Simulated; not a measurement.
# Ga8Hf4, r2SCAN: a self-consistent calculation at fixed positions

Program: an electronic-structure code (development build), plane waves with its own PAW datasets. The cell is strained, with displaced atoms. It was generated, and needn't be a real material.

## Input

Lengths are in Å, energies in eV and positions fractional. Keys for the starting density, mixing and convergence are left out.

```yaml
crystal:
  lattice:
    - [-0.018737, 4.073767, -0.089606]
    - [4.027666, -0.018737, 0.045216]
    - [1.86228, 2.309291, -13.09628]
  atoms:
    - { symbol: Ga, position: [0.225743, 0.271854, 0.509115] }
    - { symbol: Ga, position: [0.035197, 0.560468, 0.984506] }
    - { symbol: Ga, position: [0.464765, 0.056378, 0.990682] }
    - { symbol: Ga, position: [0.761305, 0.761619, 0.498005] }
    - { symbol: Ga, position: [0.44414, 0.488244, 0.160217] }
    - { symbol: Ga, position: [0.12962, 0.685155, 0.670175] }
    - { symbol: Ga, position: [0.267096, 0.820185, 0.327675] }
    - { symbol: Ga, position: [0.597888, 0.544718, 0.828759] }
    - { symbol: Hf, position: [0.069542, 0.120542, 0.85572] }
    - { symbol: Hf, position: [0.872723, 0.332297, 0.356394] }
    - { symbol: Hf, position: [0.700394, 0.166781, 0.67502] }
    - { symbol: Hf, position: [0.958006, 0.832504, 0.155263] }
kpoints:
  mp_grid: { grid: [5, 5, 2], shift: [0.5, 0.0, 0.0] }
magnetization:
  spin_polarized: false
scf:
  occupations: { method: fermi_dirac }
  lower_state_search: "off"
hamiltonian:
  pseudopotentials: { kind: paw }
  xc: r2scan
basis:
  ecutwfc: 500
```

## Result

- Free energy: -93255.9088 eV per cell, -7771.3257 eV per atom (its zero depends on the PAW datasets)
- Energy extrapolated to zero smearing: -93255.8346 eV per cell
- Valence electrons: 208
- k-points at the start of the run: 26
- Spin: not polarised

Electrons near each atom are the smooth valence density's integral over a sphere (radii in Å: Ga 1.40, Hf 1.40). The spheres may overlap, only waves up to 11 Å⁻¹ are summed, and the values aren't ionic charges.

| Atom | Electrons |
|---|---|
| Ga 1 | 12.09 |
| Ga 2 | 12.34 |
| Ga 3 | 12.24 |
| Ga 4 | 12.09 |
| Ga 5 | 12.30 |
| Ga 6 | 12.16 |
| Ga 7 | 12.27 |
| Ga 8 | 12.32 |
| Hf 9 | 24.25 |
| Hf 10 | 24.11 |
| Hf 11 | 24.05 |
| Hf 12 | 24.09 |

Long-wave Fourier components of the smooth valence density, as its integral over the cell times exp(-iG·r), in electrons:

| h k l | d, Å | Re | Im |
|---|---|---|---|
| 0 0 1 | 13.062 | 3.33 | 4.56 |
| 0 0 2 | 6.531 | -11.3 | 6.53 |
| 0 0 3 | 4.354 | -0.32 | -3.48 |
| 1 0 1 | 4.049 | -2.50 | -25.5 |
| 1 0 0 | 3.996 | 36.2 | 10.7 |
| 0 1 0 | 3.993 | 4.24 | -10.2 |
| 0 1 1 | 3.967 | 31.5 | 24.6 |
| 1 0 2 | 3.751 | 4.33 | 2.92 |
| 0 1 -1 | 3.686 | -17.5 | 0.04 |
| 1 0 -1 | 3.628 | 6.03 | -5.26 |
| 0 1 2 | 3.625 | 25.6 | -5.17 |
| 1 0 3 | 3.281 | 9.56 | 9.75 |
| 0 0 4 | 3.266 | -32.1 | 15.9 |
| 0 1 -2 | 3.224 | -26.7 | 4.33 |

This state isn't known to be the ground state.
